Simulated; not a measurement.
# La4Cd2Zn10, PBE: a self-consistent calculation at fixed positions

Program: an electronic-structure code (development build), plane waves with its own PAW datasets. The cell is a known structure type with other elements put in, then strained and with its atoms displaced. It was generated, and needn't be a real material.

## Input

Lengths are in Å, energies in eV and positions fractional. Keys for the starting density, mixing and convergence are left out.

```yaml
crystal:
  lattice:
    - [4.575603, 0.000405, 0.002648]
    - [2.287052, -8.538565, 0.04043]
    - [-0.005332, 0.042606, -9.254346]
  atoms:
    - { symbol: La, position: [0.853526, 0.432266, 0.741375] }
    - { symbol: La, position: [0.248387, 0.570185, 0.258893] }
    - { symbol: La, position: [0.010104, 0.977678, 0.996124] }
    - { symbol: La, position: [0.021961, 0.980175, 0.468702] }
    - { symbol: Cd, position: [0.442944, 0.097936, 0.766471] }
    - { symbol: Cd, position: [0.535972, 0.863609, 0.249715] }
    - { symbol: Zn, position: [0.183897, 0.629965, 0.894203] }
    - { symbol: Zn, position: [0.826154, 0.37141, 0.410272] }
    - { symbol: Zn, position: [0.741025, 0.37211, 0.123784] }
    - { symbol: Zn, position: [0.208568, 0.623174, 0.605813] }
    - { symbol: Zn, position: [0.335357, 0.326299, 0.001937] }
    - { symbol: Zn, position: [0.672594, 0.707109, 0.49991] }
    - { symbol: Zn, position: [0.658436, 0.687015, 0.028537] }
    - { symbol: Zn, position: [0.340622, 0.314804, 0.508291] }
    - { symbol: Zn, position: [0.639355, 0.786163, 0.740015] }
    - { symbol: Zn, position: [0.431643, 0.220966, 0.252534] }
kpoints:
  mp_grid: { grid: [4, 2, 2], shift: [0.5, 0.5, 0.5] }
magnetization:
  spin_polarized: false
scf:
  occupations: { method: fermi_dirac }
  lower_state_search: "off"
hamiltonian:
  pseudopotentials: { kind: paw }
  xc: pbe
basis:
  ecutwfc: 420
```

## Result

- Free energy: -74703.0970 eV per cell, -4668.9436 eV per atom (its zero depends on the PAW datasets)
- Energy extrapolated to zero smearing: -74702.9040 eV per cell
- Valence electrons: 204
- k-points at the start of the run: 8
- Spin: not polarised

Electrons near each atom are the smooth valence density's integral over a sphere (radii in Å: La 1.40, Cd 1.40, Zn 1.40). The spheres may overlap, only waves up to 11 Å⁻¹ are summed, and the values aren't ionic charges.

| Atom | Electrons |
|---|---|
| La 1 | 8.24 |
| La 2 | 8.30 |
| La 3 | 8.14 |
| La 4 | 8.13 |
| Cd 5 | 18.78 |
| Cd 6 | 18.92 |
| Zn 7 | 11.29 |
| Zn 8 | 11.32 |
| Zn 9 | 11.40 |
| Zn 10 | 11.33 |
| Zn 11 | 11.32 |
| Zn 12 | 11.43 |
| Zn 13 | 11.29 |
| Zn 14 | 11.33 |
| Zn 15 | 11.27 |
| Zn 16 | 11.30 |

Long-wave Fourier components of the smooth valence density, as its integral over the cell times exp(-iG·r), in electrons:

| h k l | d, Å | Re | Im |
|---|---|---|---|
| 0 0 1 | 9.254 | -1.49 | -3.42 |
| 0 1 0 | 8.539 | -15.0 | 6.69 |
| 0 1 -1 | 6.304 | 8.82 | -2.69 |
| 0 1 1 | 6.247 | -5.55 | 1.98 |
| 0 0 2 | 4.627 | -4.50 | -0.49 |
| 1 0 0 | 4.420 | -39.9 | -1.06 |
| 1 1 0 | 4.420 | -33.8 | 1.77 |
| 0 2 0 | 4.269 | -23.8 | 8.01 |
| 0 1 -2 | 4.084 | -28.9 | -8.78 |
| 0 1 2 | 4.053 | -21.7 | 6.84 |
| 1 1 -1 | 3.994 | 14.5 | 14.9 |
| 1 0 1 | 3.990 | 6.64 | 7.29 |
| 1 0 -1 | 3.986 | -15.7 | -9.75 |
| 1 1 1 | 3.983 | -8.83 | -7.39 |

This state isn't known to be the ground state.
